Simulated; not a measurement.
# Sr2CrN2, HSE06: a self-consistent calculation at fixed positions

Program: an electronic-structure code (development build), plane waves with its own PAW datasets. The cell is a known structure type with other elements put in, at an estimated volume. It was generated, and needn't be a real material.

## Input

Lengths are in Å, energies in eV and positions fractional. Keys for the starting density, mixing and convergence are left out.

```yaml
crystal:
  lattice:
    - [0.0, 3.83747, 0.0]
    - [3.83747, 0.0, 0.0]
    - [1.918735, 1.918735, -6.435085]
  atoms:
    - { symbol: Sr, position: [0.3409, 0.3409, 0.3182] }
    - { symbol: Sr, position: [0.6591, 0.6591, 0.6818] }
    - { symbol: Cr, position: [0.0, 0.0, 0.0], spin: 3.0 }
    - { symbol: "N", position: [0.1449, 0.1449, 0.7102] }
    - { symbol: "N", position: [0.8551, 0.8551, 0.2898] }
kpoints:
  mp_grid: { grid: [5, 5, 3], shift: [0, 0, 0] }
magnetization:
  spin_polarized: true
scf:
  occupations: { method: fermi_dirac, width: 0.0183 }
hamiltonian:
  pseudopotentials: { kind: paw }
  xc: hse06
basis:
  ecutwfc: 420
```

## Result

- Free energy: -11240.3811 eV per cell, -2248.0762 eV per atom (its zero depends on the PAW datasets)
- Energy extrapolated to zero smearing: -11240.3800 eV per cell
- Valence electrons: 44
- k-points at the start of the run: 24
- Spin: collinear
- Total spin moment of the cell: about 2.2 μB

Electrons near each atom are the smooth valence density's integral over a sphere (radii in Å: Sr 1.40, Cr 1.40, N 1.02). The spheres may overlap, only waves up to 11 Å⁻¹ are summed, and the values aren't ionic charges. The spin moments are the program's own, from other spheres that don't overlap.

| Atom | Electrons | Spin moment, μB |
|---|---|---|
| Sr 1 | 8.12 | -0.01 |
| Sr 2 | 8.12 | -0.01 |
| Cr 3 | 13.70 | 2.01 |
| N 4 | 4.82 | -0.19 |
| N 5 | 4.82 | -0.19 |

Long-wave Fourier components of the smooth valence density, as its integral over the cell times exp(-iG·r), in electrons:

| h k l | d, Å | Re | Im |
|---|---|---|---|
| 0 0 1 | 6.435 | 3.54 | 0.00 |
| 0 1 0 | 3.678 | 9.22 | 0.00 |
| 0 1 1 | 3.678 | 9.22 | 0.00 |
| 1 0 0 | 3.678 | 9.22 | 0.00 |
| 1 0 1 | 3.678 | 9.22 | 0.00 |
| 0 0 2 | 3.217 | -3.55 | 0.00 |
| 0 1 2 | 2.860 | 11.5 | 0.00 |
| 0 1 -1 | 2.860 | 11.5 | 0.00 |
| 1 0 2 | 2.860 | 11.5 | 0.00 |
| 1 0 -1 | 2.860 | 11.5 | 0.00 |
| 1 1 1 | 2.713 | 23.2 | 0.00 |
| 1 -1 0 | 2.713 | 23.2 | 0.00 |
| 1 1 0 | 2.500 | 3.51 | 0.00 |
| 1 1 2 | 2.500 | 3.51 | 0.00 |

This state isn't known to be the ground state. A hybrid can settle in a wrong state on a partly filled d or f shell, so these values are doubtful.
